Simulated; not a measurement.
# Cl8Si6, a composed functional: a self-consistent calculation at fixed positions

Program: an electronic-structure code (development build), plane waves with its own PAW datasets. The cell is a known structure type with other elements put in, then strained and with its atoms displaced. It was generated, and needn't be a real material.

## Input

Lengths are in Å, energies in eV and positions fractional. Keys for the starting density, mixing and convergence are left out.

```yaml
crystal:
  lattice:
    - [4.883725, 8.374013, 0.106638]
    - [-4.883983, 8.374163, 0.072626]
    - [0.013005, 0.039573, 3.505294]
  atoms:
    - { symbol: Cl, position: [0.337504, 0.344287, 0.207596] }
    - { symbol: Cl, position: [0.652898, 0.688217, 0.751368] }
    - { symbol: Cl, position: [0.354519, 0.676894, 0.276844] }
    - { symbol: Cl, position: [0.275922, 0.062358, 0.732706] }
    - { symbol: Cl, position: [0.981545, 0.331203, 0.196221] }
    - { symbol: Cl, position: [0.665459, 0.318248, 0.749844] }
    - { symbol: Cl, position: [0.689046, 0.970688, 0.26103] }
    - { symbol: Cl, position: [0.025266, 0.666852, 0.772782] }
    - { symbol: Si, position: [0.174781, 0.588113, 0.275841] }
    - { symbol: Si, position: [0.413958, 0.767114, 0.711318] }
    - { symbol: Si, position: [0.224532, 0.175917, 0.267626] }
    - { symbol: Si, position: [0.842022, 0.397428, 0.734652] }
    - { symbol: Si, position: [0.596396, 0.219747, 0.253534] }
    - { symbol: Si, position: [0.761722, 0.822654, 0.790316] }
kpoints:
  mp_grid: { grid: [2, 2, 5], shift: [0.0, 0.0, 0.5] }
magnetization:
  spin_polarized: false
scf:
  occupations: { method: cold, width: 0.1032 }
  lower_state_search: "off"
hamiltonian:
  pseudopotentials: { kind: paw }
  xc: { exchange: rpbe, correlation: pbe }
basis:
  ecutwfc: 420
```

## Result

- Free energy: -12478.6619 eV per cell, -891.3330 eV per atom (its zero depends on the PAW datasets)
- Energy extrapolated to zero smearing: -12478.6646 eV per cell
- Valence electrons: 80
- k-points at the start of the run: 12
- Spin: not polarised

Electrons near each atom are the smooth valence density's integral over a sphere (radii in Å: Cl 1.28, Si 1.40). The spheres may overlap, only waves up to 11 Å⁻¹ are summed, and the values aren't ionic charges.

| Atom | Electrons |
|---|---|
| Cl 1 | 6.51 |
| Cl 2 | 6.58 |
| Cl 3 | 6.55 |
| Cl 4 | 6.67 |
| Cl 5 | 6.68 |
| Cl 6 | 6.48 |
| Cl 7 | 6.61 |
| Cl 8 | 6.54 |
| Si 9 | 3.92 |
| Si 10 | 4.05 |
| Si 11 | 4.50 |
| Si 12 | 3.93 |
| Si 13 | 3.81 |
| Si 14 | 4.12 |

Long-wave Fourier components of the smooth valence density, as its integral over the cell times exp(-iG·r), in electrons:

| h k l | d, Å | Re | Im |
|---|---|---|---|
| 0 1 0 | 8.438 | -7.22 | -0.95 |
| 1 0 0 | 8.437 | -6.47 | -0.39 |
| 1 1 0 | 8.373 | -7.42 | -0.41 |
| 1 -1 0 | 4.884 | -4.29 | 2.76 |
| 1 2 0 | 4.846 | -9.70 | -0.96 |
| 2 1 0 | 4.846 | -9.08 | -0.88 |
| 0 2 0 | 4.219 | -13.4 | -1.03 |
| 2 0 0 | 4.218 | -10.7 | -2.11 |
| 2 2 0 | 4.186 | -12.4 | 0.15 |
| 0 0 1 | 3.505 | 1.05 | 0.41 |
| 1 1 1 | 3.258 | 6.81 | 0.57 |
| 1 0 1 | 3.256 | -5.73 | 1.70 |
| 0 1 1 | 3.242 | -8.81 | -1.52 |
| 0 1 -1 | 3.231 | 5.74 | -2.05 |

This state isn't known to be the ground state.
